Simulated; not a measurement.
# Fe4Ge4Er2, PBE: a self-consistent calculation at fixed positions

Program: an electronic-structure code (development build), plane waves with its own PAW datasets. The cell is disordered. It was generated, and needn't be a real material.

## Input

Lengths are in Å, energies in eV and positions fractional. Keys for the starting density, mixing and convergence are left out.

```yaml
crystal:
  lattice:
    - [5.60329, -0.24371, 0.905475]
    - [-0.104621, 5.965346, -1.01289]
    - [-0.978556, -1.094778, 5.279166]
  atoms:
    - { symbol: Fe, position: [0.421444, 0.430708, 0.6019], spin: 4.0 }
    - { symbol: Fe, position: [0.514902, 0.045154, 0.299801], spin: -4.0 }
    - { symbol: Fe, position: [0.848608, 0.335574, 0.036813], spin: 4.0 }
    - { symbol: Fe, position: [0.566522, 0.628938, 0.062759], spin: -4.0 }
    - { symbol: Ge, position: [0.094044, 0.610541, 0.854156], spin: 0.0 }
    - { symbol: Ge, position: [0.129119, 0.177179, 0.249921], spin: 0.0 }
    - { symbol: Ge, position: [0.423689, 0.21592, 0.965978], spin: 0.0 }
    - { symbol: Ge, position: [0.097617, 0.172907, 0.674862], spin: 0.0 }
    - { symbol: Er, position: [0.70226, 0.865461, 0.687592], spin: 3.0 }
    - { symbol: Er, position: [0.16972, 0.706482, 0.385296], spin: -3.0 }
kpoints:
  mp_grid: { grid: [3, 3, 4], shift: [0.5, 0.0, 0.5] }
magnetization:
  spin_polarized: true
scf:
  occupations: { method: cold, width: 0.1563 }
hamiltonian:
  pseudopotentials: { kind: paw }
  xc: pbe
basis:
  ecutwfc: 420
```

## Result

- Free energy: -59272.7596 eV per cell, -5927.2760 eV per atom (its zero depends on the PAW datasets)
- Energy extrapolated to zero smearing: -59272.7581 eV per cell
- Valence electrons: 164
- k-points at the start of the run: 18
- Spin: collinear
- Total spin moment of the cell: about -12.7 μB

Electrons near each atom are the smooth valence density's integral over a sphere (radii in Å: Fe 1.40, Ge 1.40, Er 1.40). The spheres may overlap, only waves up to 11 Å⁻¹ are summed, and the values aren't ionic charges. The spin moments are the program's own, from other spheres that don't overlap.

| Atom | Electrons | Spin moment, μB |
|---|---|---|
| Fe 1 | 15.84 | -1.75 |
| Fe 2 | 15.60 | -2.38 |
| Fe 3 | 15.81 | -1.49 |
| Fe 4 | 15.62 | -2.23 |
| Ge 5 | 13.09 | 0.03 |
| Ge 6 | 13.33 | 0.03 |
| Ge 7 | 13.38 | 0.01 |
| Ge 8 | 13.49 | 0.01 |
| Er 9 | 20.06 | -2.53 |
| Er 10 | 20.13 | -2.54 |

Long-wave Fourier components of the smooth valence density, as its integral over the cell times exp(-iG·r), in electrons:

| h k l | d, Å | Re | Im |
|---|---|---|---|
| 1 0 0 | 5.654 | -10.3 | -15.1 |
| 0 1 0 | 5.630 | -4.74 | -5.56 |
| 0 0 1 | 5.117 | 3.73 | 2.08 |
| 0 1 -1 | 4.719 | -11.3 | -9.16 |
| 1 -1 0 | 4.199 | 3.90 | 11.8 |
| 1 0 -1 | 3.887 | 8.86 | 14.8 |
| 1 1 0 | 3.808 | -13.1 | 7.36 |
| 1 0 1 | 3.707 | -13.9 | 22.4 |
| 1 -1 1 | 3.691 | -21.3 | 16.5 |
| 1 1 -1 | 3.558 | 13.4 | -14.0 |
| 0 1 1 | 3.252 | -18.1 | -20.7 |
| 0 2 -1 | 2.953 | 13.5 | -15.5 |
| 1 -1 -1 | 2.931 | 5.59 | -32.1 |
| 2 0 0 | 2.827 | 13.5 | -29.2 |

This state isn't known to be the ground state. An open f shell has many self-consistent states, and a run often ends in a higher one.
